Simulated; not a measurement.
# W2C2, PBE: a self-consistent calculation at fixed positions

Program: an electronic-structure code (development build), plane waves with its own PAW datasets. The cell is strained, with displaced atoms. It was generated, and needn't be a real material.

## Input

Lengths are in Å, energies in eV and positions fractional. Keys for the starting density, mixing and convergence are left out.

```yaml
crystal:
  lattice:
    - [1.47465, 2.591309, 0.042287]
    - [-1.339871, 2.513494, 0.043839]
    - [-0.003031, 0.097119, 5.714693]
  atoms:
    - { symbol: W, position: [0.053504, 0.029428, 0.98532] }
    - { symbol: W, position: [0.047553, 0.912892, 0.488451] }
    - { symbol: C, position: [0.658275, 0.698626, 0.307233] }
    - { symbol: C, position: [0.727215, 0.665238, 0.731983] }
kpoints:
  mp_grid: { grid: [7, 7, 3], shift: [0.5, 0.0, 0.0] }
magnetization:
  spin_polarized: false
scf:
  occupations: { method: fermi_dirac }
  lower_state_search: "off"
hamiltonian:
  pseudopotentials: { kind: paw }
  xc: pbe
basis:
  ecutwfc: 420
```

## Result

- Free energy: -21269.1740 eV per cell, -5317.2935 eV per atom (its zero depends on the PAW datasets)
- Energy extrapolated to zero smearing: -21269.1634 eV per cell
- Valence electrons: 36
- k-points at the start of the run: 74
- Spin: not polarised

Electrons near each atom are the smooth valence density's integral over a sphere (radii in Å: W 1.40, C 1.06). The spheres may overlap, only waves up to 11 Å⁻¹ are summed, and the values aren't ionic charges.

| Atom | Electrons |
|---|---|
| W 1 | 12.76 |
| W 2 | 13.72 |
| C 3 | 4.34 |
| C 4 | 4.17 |

Long-wave Fourier components of the smooth valence density, as its integral over the cell times exp(-iG·r), in electrons:

| h k l | d, Å | Re | Im |
|---|---|---|---|
| 0 0 1 | 5.712 | -1.64 | 0.43 |
| 0 0 2 | 2.856 | 9.77 | 3.36 |
| 1 1 0 | 2.549 | 8.17 | -4.20 |
| 1 0 0 | 2.520 | 9.75 | -0.16 |
| 0 1 0 | 2.407 | 8.52 | 5.06 |
| 1 1 1 | 2.357 | 0.12 | -3.59 |
| 1 0 1 | 2.318 | -0.09 | -0.16 |
| 1 1 -1 | 2.299 | -0.14 | -2.85 |
| 1 0 -1 | 2.293 | 0.50 | -1.61 |
| 0 1 1 | 2.233 | 1.09 | -4.32 |
| 0 1 -1 | 2.204 | 0.40 | -3.82 |
| 1 1 2 | 1.934 | 8.72 | 1.31 |
| 0 0 3 | 1.904 | 1.38 | -0.36 |
| 1 0 2 | 1.903 | 7.11 | -3.19 |

This state isn't known to be the ground state.
